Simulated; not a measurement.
# WB, a composed functional +U: a self-consistent calculation at fixed positions

Program: an electronic-structure code (development build), plane waves with its own PAW datasets. The cell is a known structure type with other elements put in, at an estimated volume. It was generated, and needn't be a real material.

## Input

Lengths are in Å, energies in eV and positions fractional. Keys for the starting density, mixing and convergence are left out.

```yaml
crystal:
  lattice:
    - [2.882805, 0.0, 0.0]
    - [-1.441403, 2.496587, 0.0]
    - [0.0, 0.0, 2.810181]
  atoms:
    - { symbol: W, position: [0.0, 0.0, 0.0] }
    - { symbol: B, position: [0.66667, 0.33333, 0.5] }
kpoints:
  mp_grid: { grid: [7, 7, 6], shift: [0.0, 0.0, 0.0] }
magnetization:
  spin_polarized: false
scf:
  occupations: { method: fermi_dirac }
  lower_state_search: "off"
hamiltonian:
  pseudopotentials: { kind: paw }
  xc: { exchange: slater, correlation: lyp }
  hubbard:
    projectors: all-electron-ortho-atomic
    sites: [{ species: W, l: d, u: 2.51, j: 0.42 }]
basis:
  ecutwfc: 420
```

## Result

- Free energy: -10173.9261 eV per cell, -5086.9630 eV per atom (its zero depends on the PAW datasets)
- Energy extrapolated to zero smearing: -10173.8948 eV per cell
- Valence electrons: 17
- k-points at the start of the run: 32
- Spin: not polarised

Electrons near each atom are the smooth valence density's integral over a sphere (radii in Å: W 1.40, B 1.15). The spheres may overlap, only waves up to 11 Å⁻¹ are summed, and the values aren't ionic charges.

| Atom | Electrons |
|---|---|
| W 1 | 13.25 |
| B 2 | 3.54 |

Eigenvalues of the Hubbard occupation matrices (for one spin):

- W 1 5d: 0.48 0.48 0.50 0.50 0.53

Long-wave Fourier components of the smooth valence density, as its integral over the cell times exp(-iG·r), in electrons:

| h k l | d, Å | Re | Im |
|---|---|---|---|
| 0 0 1 | 2.810 | 5.44 | 0.00 |
| 1 0 0 | 2.497 | 5.29 | 0.91 |
| 1 -1 0 | 2.497 | 5.29 | -0.91 |
| 0 1 0 | 2.497 | 5.29 | -0.91 |
| 0 1 1 | 1.866 | 3.52 | 0.33 |
| 0 1 -1 | 1.866 | 3.52 | 0.33 |
| 1 0 1 | 1.866 | 3.52 | -0.33 |
| 1 0 -1 | 1.866 | 3.52 | -0.33 |
| 1 -1 1 | 1.866 | 3.52 | 0.33 |
| 1 -1 -1 | 1.866 | 3.52 | 0.33 |
| 1 1 0 | 1.441 | 1.65 | 0.00 |
| 1 -2 0 | 1.441 | 1.65 | 0.00 |
| 2 -1 0 | 1.441 | 1.65 | 0.00 |
| 0 0 2 | 1.405 | 1.39 | 0.00 |

This state isn't known to be the ground state.
